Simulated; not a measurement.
# B2Tm, PBE: a self-consistent calculation at fixed positions

Program: an electronic-structure code (development build), plane waves with its own PAW datasets. The cell is strained, with displaced atoms. It was generated, and needn't be a real material.

## Input

Lengths are in Å, energies in eV and positions fractional. Keys for the starting density, mixing and convergence are left out.

```yaml
crystal:
  lattice:
    - [1.65768, 2.943749, -0.022421]
    - [-1.652663, 2.940853, 0.028775]
    - [-0.058898, 0.00422, 3.759403]
  atoms:
    - { symbol: B, position: [0.306191, 0.364705, 0.514323] }
    - { symbol: B, position: [0.66976, 0.659407, 0.505154] }
    - { symbol: Tm, position: [0.001012, 0.013586, 0.979583], spin: -0.1 }
kpoints:
  mp_grid: { grid: [6, 6, 5], shift: [0.5, 0.0, 0.5] }
magnetization:
  spin_polarized: true
scf:
  occupations: { method: fermi_dirac }
hamiltonian:
  pseudopotentials: { kind: paw }
  xc: pbe
basis:
  ecutwfc: 420
```

## Result

- Free energy: -13224.5964 eV per cell, -4408.1988 eV per atom (its zero depends on the PAW datasets)
- Valence electrons: 29
- Spin: collinear
- Total spin moment of the cell: about -1.5 μB

Electrons near each atom are the smooth valence density's integral over a sphere (radii in Å: B 1.15, Tm 1.40). The spheres may overlap, only waves up to 11 Å⁻¹ are summed, and the values aren't ionic charges. The spin moments are the program's own, from other spheres that don't overlap.

| Atom | Electrons | Spin moment, μB |
|---|---|---|
| B 1 | 2.87 | 0.00 |
| B 2 | 2.86 | 0.00 |
| Tm 3 | 21.02 | -1.56 |

Long-wave Fourier components of the smooth valence density, as its integral over the cell times exp(-iG·r), in electrons:

| h k l | d, Å | Re | Im |
|---|---|---|---|
| 0 0 1 | 3.758 | 13.8 | 2.52 |
| 1 1 0 | 2.942 | 14.1 | -1.43 |
| 1 0 0 | 2.887 | 14.2 | -0.18 |
| 0 1 0 | 2.882 | 13.7 | -1.19 |
| 1 1 1 | 2.319 | 13.9 | 0.43 |
| 0 1 1 | 2.319 | 14.2 | 0.41 |
| 1 0 -1 | 2.319 | 13.6 | -1.66 |
| 1 1 -1 | 2.314 | 13.6 | -2.79 |
| 1 0 1 | 2.261 | 13.4 | 1.56 |
| 0 1 -1 | 2.256 | 13.4 | -2.72 |
| 0 0 2 | 1.879 | 11.0 | 2.62 |
| 2 1 0 | 1.689 | 9.71 | -0.91 |
| 1 2 0 | 1.686 | 9.65 | -1.69 |
| 1 -1 0 | 1.655 | 9.45 | 0.76 |

This state isn't known to be the ground state. An open f shell has many self-consistent states, and a run often ends in a higher one.
